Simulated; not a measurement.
# Sc3SnB, PBE: a self-consistent calculation at fixed positions

Program: an electronic-structure code (development build), plane waves with its own PAW datasets. The cell is disordered. It was generated, and needn't be a real material.

## Input

Lengths are in Å, energies in eV and positions fractional. Keys for the starting density, mixing and convergence are left out.

```yaml
crystal:
  lattice:
    - [5.100598, -0.265993, 0.328775]
    - [1.395926, 4.643531, 0.156113]
    - [0.862281, 0.250833, 4.401453]
  atoms:
    - { symbol: Sc, position: [0.580275, 0.465015, 0.060277] }
    - { symbol: Sc, position: [0.648705, 0.980902, 0.572192] }
    - { symbol: Sc, position: [0.171383, 0.089055, 0.12591] }
    - { symbol: Sn, position: [0.238587, 0.650512, 0.62993] }
    - { symbol: B, position: [0.989774, 0.27009, 0.650361] }
kpoints:
  mp_grid: { grid: [4, 4, 4], shift: [0.5, 0.5, 0.5] }
magnetization:
  spin_polarized: false
scf:
  occupations: { method: fermi_dirac }
  lower_state_search: "off"
hamiltonian:
  pseudopotentials: { kind: paw }
  xc: pbe
basis:
  ecutwfc: 420
```

## Result

- Free energy: -12586.9898 eV per cell, -2517.3980 eV per atom (its zero depends on the PAW datasets)
- Energy extrapolated to zero smearing: -12586.9055 eV per cell
- Valence electrons: 50
- k-points at the start of the run: 32
- Spin: not polarised

Electrons near each atom are the smooth valence density's integral over a sphere (radii in Å: Sc 1.40, Sn 1.40, B 1.15). The spheres may overlap, only waves up to 11 Å⁻¹ are summed, and the values aren't ionic charges.

| Atom | Electrons |
|---|---|
| Sc 1 | 9.61 |
| Sc 2 | 9.54 |
| Sc 3 | 9.63 |
| Sn 4 | 12.45 |
| B 5 | 2.50 |

Long-wave Fourier components of the smooth valence density, as its integral over the cell times exp(-iG·r), in electrons:

| h k l | d, Å | Re | Im |
|---|---|---|---|
| 1 0 0 | 4.840 | -5.52 | -7.42 |
| 0 1 0 | 4.694 | 0.69 | 1.28 |
| 0 0 1 | 4.332 | -2.41 | 4.16 |
| 1 1 0 | 3.797 | 9.02 | 0.18 |
| 1 0 1 | 3.667 | -0.29 | -0.14 |
| 0 1 1 | 3.328 | -11.9 | -11.4 |
| 1 1 1 | 3.285 | -5.21 | -13.1 |
| 1 -1 0 | 3.060 | -0.28 | 4.05 |
| 0 1 -1 | 3.056 | 2.75 | -5.67 |
| 1 0 -1 | 2.916 | -1.63 | 0.17 |
| 1 -1 1 | 2.609 | 4.95 | -23.5 |
| 1 1 -1 | 2.560 | 12.9 | -11.8 |
| 2 0 0 | 2.420 | -7.17 | -14.3 |
| 1 -1 -1 | 2.402 | 21.0 | -1.87 |

This state isn't known to be the ground state.
